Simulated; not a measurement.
# Ba2Zr2F12, a composed functional: a self-consistent calculation at fixed positions

Program: an electronic-structure code (development build), plane waves with its own PAW datasets. The cell is disordered. It was generated, and needn't be a real material.

## Input

Lengths are in Å, energies in eV and positions fractional. Keys for the starting density, mixing and convergence are left out.

```yaml
crystal:
  lattice:
    - [6.02859, 0.412594, 0.679761]
    - [0.984427, 7.421516, 0.238411]
    - [-0.527278, -0.968832, 5.675868]
  atoms:
    - { symbol: Ba, position: [0.356732, 0.791594, 0.82143] }
    - { symbol: Ba, position: [0.903277, 0.21062, 0.704962] }
    - { symbol: Zr, position: [0.861452, 0.629659, 0.448166] }
    - { symbol: Zr, position: [0.560349, 0.225968, 0.212602] }
    - { symbol: F, position: [0.189641, 0.172521, 0.07331] }
    - { symbol: F, position: [0.450191, 0.403845, 0.803207] }
    - { symbol: F, position: [0.937771, 0.709176, 0.040192] }
    - { symbol: F, position: [0.98347, 0.912869, 0.330272] }
    - { symbol: F, position: [0.65465, 0.963272, 0.456216] }
    - { symbol: F, position: [0.474949, 0.832644, 0.298381] }
    - { symbol: F, position: [0.935967, 0.964383, 0.046465] }
    - { symbol: F, position: [0.208145, 0.430583, 0.608092] }
    - { symbol: F, position: [0.293984, 0.557723, 0.401885] }
    - { symbol: F, position: [0.958295, 0.295293, 0.248871] }
    - { symbol: F, position: [0.788584, 0.878956, 0.810783] }
    - { symbol: F, position: [0.174556, 0.425789, 0.171657] }
kpoints:
  mp_grid: { grid: [3, 3, 3], shift: [0.0, 0.0, 0.0] }
magnetization:
  spin_polarized: false
scf:
  occupations: { method: fermi_dirac }
  lower_state_search: "off"
hamiltonian:
  pseudopotentials: { kind: paw }
  xc: { exchange: b88, correlation: pbe }
basis:
  ecutwfc: 420
```

## Result

- Free energy: -30048.7100 eV per cell, -1878.0444 eV per atom (its zero depends on the PAW datasets)
- Energy extrapolated to zero smearing: -30048.4953 eV per cell
- Valence electrons: 128
- k-points at the start of the run: 14
- Spin: not polarised

Electrons near each atom are the smooth valence density's integral over a sphere (radii in Å: Ba 1.40, Zr 1.40, F 0.96). The spheres may overlap, only waves up to 11 Å⁻¹ are summed, and the values aren't ionic charges.

| Atom | Electrons |
|---|---|
| Ba 1 | 7.28 |
| Ba 2 | 7.34 |
| Zr 3 | 9.41 |
| Zr 4 | 9.44 |
| F 5 | 6.68 |
| F 6 | 6.62 |
| F 7 | 6.62 |
| F 8 | 6.63 |
| F 9 | 6.66 |
| F 10 | 6.64 |
| F 11 | 6.64 |
| F 12 | 6.66 |
| F 13 | 6.65 |
| F 14 | 6.66 |
| F 15 | 6.66 |
| F 16 | 6.65 |

Long-wave Fourier components of the smooth valence density, as its integral over the cell times exp(-iG·r), in electrons:

| h k l | d, Å | Re | Im |
|---|---|---|---|
| 0 1 0 | 7.253 | 1.23 | 1.28 |
| 1 0 0 | 5.952 | 14.4 | 0.53 |
| 0 0 1 | 5.715 | -1.08 | -19.1 |
| 1 1 0 | 5.146 | -7.64 | 23.2 |
| 0 1 -1 | 4.861 | 13.9 | -3.72 |
| 1 0 1 | 4.205 | 4.83 | -11.6 |
| 1 -1 0 | 4.199 | 11.0 | 20.7 |
| 0 1 1 | 4.191 | 6.14 | -9.38 |
| 1 0 -1 | 4.045 | 8.09 | 2.32 |
| 1 1 -1 | 3.973 | 5.35 | -9.18 |
| 1 1 1 | 3.691 | 4.58 | 6.14 |
| 0 2 0 | 3.626 | -4.02 | 19.1 |
| 1 -1 1 | 3.587 | 9.78 | -5.09 |
| 1 2 0 | 3.424 | 3.37 | -11.6 |

This state isn't known to be the ground state.
